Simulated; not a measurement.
# H2O8In4Li2, r2SCAN: a self-consistent calculation at fixed positions

Program: an electronic-structure code (development build), plane waves with its own PAW datasets. The cell is a stack of two films. It was generated, and needn't be a real material.

## Input

Lengths are in Å, energies in eV and positions fractional. Keys for the starting density, mixing and convergence are left out.

```yaml
crystal:
  lattice:
    - [4.306319, 0.153756, 0.105545]
    - [0.165798, 4.783582, -0.127565]
    - [0.201885, -0.226284, 8.779734]
  atoms:
    - { symbol: H, position: [0.920896, 0.674488, 0.316479] }
    - { symbol: H, position: [0.48623, 0.16763, 0.1021] }
    - { symbol: O, position: [0.722944, 0.564189, 0.316172] }
    - { symbol: O, position: [0.685758, 0.059495, 0.106157] }
    - { symbol: O, position: [0.187512, 0.830744, 0.317652] }
    - { symbol: O, position: [0.228808, 0.339567, 0.102552] }
    - { symbol: In, position: [0.96554, 0.195284, 0.317202] }
    - { symbol: In, position: [0.43444, 0.691856, 0.106878] }
    - { symbol: In, position: [0.84138, 0.406921, 0.612463] }
    - { symbol: In, position: [0.833524, 0.898518, 0.846751] }
    - { symbol: Li, position: [0.346971, 0.900603, 0.608482] }
    - { symbol: Li, position: [0.338229, 0.404927, 0.851978] }
    - { symbol: O, position: [0.349405, 0.892615, 0.849538] }
    - { symbol: O, position: [0.839722, 0.899731, 0.609696] }
    - { symbol: O, position: [0.343501, 0.402846, 0.597899] }
    - { symbol: O, position: [0.834758, 0.397738, 0.847876] }
kpoints:
  mp_grid: { grid: [4, 4, 2], shift: [0.0, 0.0, 0.5] }
magnetization:
  spin_polarized: false
scf:
  occupations: { method: fermi_dirac, width: 0.0328 }
  lower_state_search: "off"
hamiltonian:
  pseudopotentials: { kind: paw }
  xc: r2scan
basis:
  ecutwfc: 500
```

## Result

- Free energy: -27438.0115 eV per cell, -1714.8757 eV per atom (its zero depends on the PAW datasets)
- Energy extrapolated to zero smearing: -27438.0115 eV per cell
- Valence electrons: 108
- k-points at the start of the run: 16
- Spin: not polarised

Electrons near each atom are the smooth valence density's integral over a sphere (radii in Å: H 0.66, O 0.95, In 1.40, Li 1.40). The spheres may overlap, only waves up to 11 Å⁻¹ are summed, and the values aren't ionic charges.

| Atom | Electrons |
|---|---|
| H 1 | 0.98 |
| H 2 | 1.16 |
| O 3 | 5.83 |
| O 4 | 5.88 |
| O 5 | 5.73 |
| O 6 | 5.74 |
| In 7 | 11.73 |
| In 8 | 11.63 |
| In 9 | 11.53 |
| In 10 | 11.51 |
| Li 11 | 2.90 |
| Li 12 | 3.01 |
| O 13 | 5.66 |
| O 14 | 5.65 |
| O 15 | 5.61 |
| O 16 | 5.65 |

Long-wave Fourier components of the smooth valence density, as its integral over the cell times exp(-iG·r), in electrons:

| h k l | d, Å | Re | Im |
|---|---|---|---|
| 0 0 1 | 8.762 | 4.04 | 0.66 |
| 0 1 0 | 4.769 | -0.95 | 0.94 |
| 0 0 2 | 4.381 | -11.5 | -5.41 |
| 1 0 0 | 4.295 | 7.16 | 11.1 |
| 0 1 -1 | 4.289 | 8.59 | 6.52 |
| 0 1 1 | 4.096 | 5.39 | 8.13 |
| 1 0 1 | 3.935 | -22.7 | -3.22 |
| 1 0 -1 | 3.782 | -3.75 | -6.66 |
| 0 1 -2 | 3.319 | 1.29 | -12.0 |
| 1 1 0 | 3.312 | 7.77 | -10.3 |
| 1 0 2 | 3.147 | -13.8 | 10.2 |
| 0 1 2 | 3.142 | -7.91 | 8.42 |
| 1 1 1 | 3.099 | -11.6 | -1.59 |
| 1 1 -1 | 3.098 | 6.68 | 13.3 |

This state isn't known to be the ground state.
